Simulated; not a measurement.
# O8Be6Sr2, r2SCAN: a self-consistent calculation at fixed positions

Program: an electronic-structure code (development build), plane waves with its own PAW datasets. The cell matches entry 2106976 of the Crystallography Open Database, at 1.045 times its volume per atom.

## Input

Lengths are in Å, energies in eV and positions fractional. Keys for the starting density, mixing and convergence are left out.

```yaml
crystal:
  lattice:
    - [4.663836, 0.0, 0.0]
    - [-2.331918, 4.039001, 0.0]
    - [0.0, 0.0, 9.061607]
  atoms:
    - { symbol: O, position: [0.66667, 0.33333, 0.25] }
    - { symbol: O, position: [0.33333, 0.66667, 0.75] }
    - { symbol: Be, position: [0.0, 0.0, 0.0] }
    - { symbol: Be, position: [0.0, 0.0, 0.5] }
    - { symbol: O, position: [0.66629, 0.0, 0.0] }
    - { symbol: O, position: [0.33371, 0.33371, 0.5] }
    - { symbol: O, position: [0.0, 0.66629, 0.0] }
    - { symbol: O, position: [0.66629, 0.0, 0.5] }
    - { symbol: O, position: [0.33371, 0.33371, 0.0] }
    - { symbol: O, position: [0.0, 0.66629, 0.5] }
    - { symbol: Sr, position: [0.33333, 0.66667, 0.25] }
    - { symbol: Sr, position: [0.66667, 0.33333, 0.75] }
    - { symbol: Be, position: [0.33333, 0.66667, 0.57075] }
    - { symbol: Be, position: [0.33334, 0.66667, 0.92925] }
    - { symbol: Be, position: [0.66667, 0.33333, 0.07075] }
    - { symbol: Be, position: [0.66667, 0.33334, 0.42925] }
kpoints:
  mp_grid: { grid: [5, 5, 2], shift: [0.0, 0.0, 0.0] }
magnetization:
  spin_polarized: false
scf:
  occupations: { method: gaussian, width: 0.0325 }
  lower_state_search: "off"
hamiltonian:
  pseudopotentials: { kind: paw }
  xc: r2scan
basis:
  ecutwfc: 500
```

## Result

- Free energy: -12245.7734 eV per cell, -765.3608 eV per atom (its zero depends on the PAW datasets)
- Energy extrapolated to zero smearing: -12245.7734 eV per cell
- Valence electrons: 80
- k-points at the start of the run: 10
- Spin: not polarised

Electrons near each atom are the smooth valence density's integral over a sphere (radii in Å: O 0.95, Be 1.31, Sr 1.40). The spheres may overlap, only waves up to 11 Å⁻¹ are summed, and the values aren't ionic charges.

| Atom | Electrons |
|---|---|
| O 1 | 5.81 |
| O 2 | 5.81 |
| Be 3 | 4.60 |
| Be 4 | 4.60 |
| O 5 | 5.89 |
| O 6 | 5.89 |
| O 7 | 5.89 |
| O 8 | 5.89 |
| O 9 | 5.89 |
| O 10 | 5.89 |
| Sr 11 | 8.02 |
| Sr 12 | 8.02 |
| Be 13 | 4.18 |
| Be 14 | 4.18 |
| Be 15 | 4.18 |
| Be 16 | 4.18 |

Long-wave Fourier components of the smooth valence density, as its integral over the cell times exp(-iG·r), in electrons:

| h k l | d, Å | Re | Im |
|---|---|---|---|
| 0 0 2 | 4.531 | 13.2 | 0.00 |
| 1 0 0 | 4.039 | -11.7 | 0.00 |
| 1 -1 0 | 4.039 | -11.7 | 0.00 |
| 0 1 0 | 4.039 | -11.7 | 0.00 |
| 0 1 1 | 3.689 | -0.13 | 0.00 |
| 0 1 -1 | 3.689 | 0.13 | 0.00 |
| 1 0 1 | 3.689 | 0.13 | 0.00 |
| 1 0 -1 | 3.689 | -0.13 | 0.00 |
| 1 -1 1 | 3.689 | -0.13 | 0.00 |
| 1 -1 -1 | 3.689 | 0.13 | 0.00 |
| 0 1 2 | 3.015 | 9.79 | 0.00 |
| 0 1 -2 | 3.015 | 9.79 | 0.00 |
| 1 0 2 | 3.015 | 9.79 | 0.00 |
| 1 0 -2 | 3.015 | 9.79 | 0.00 |

This state isn't known to be the ground state.
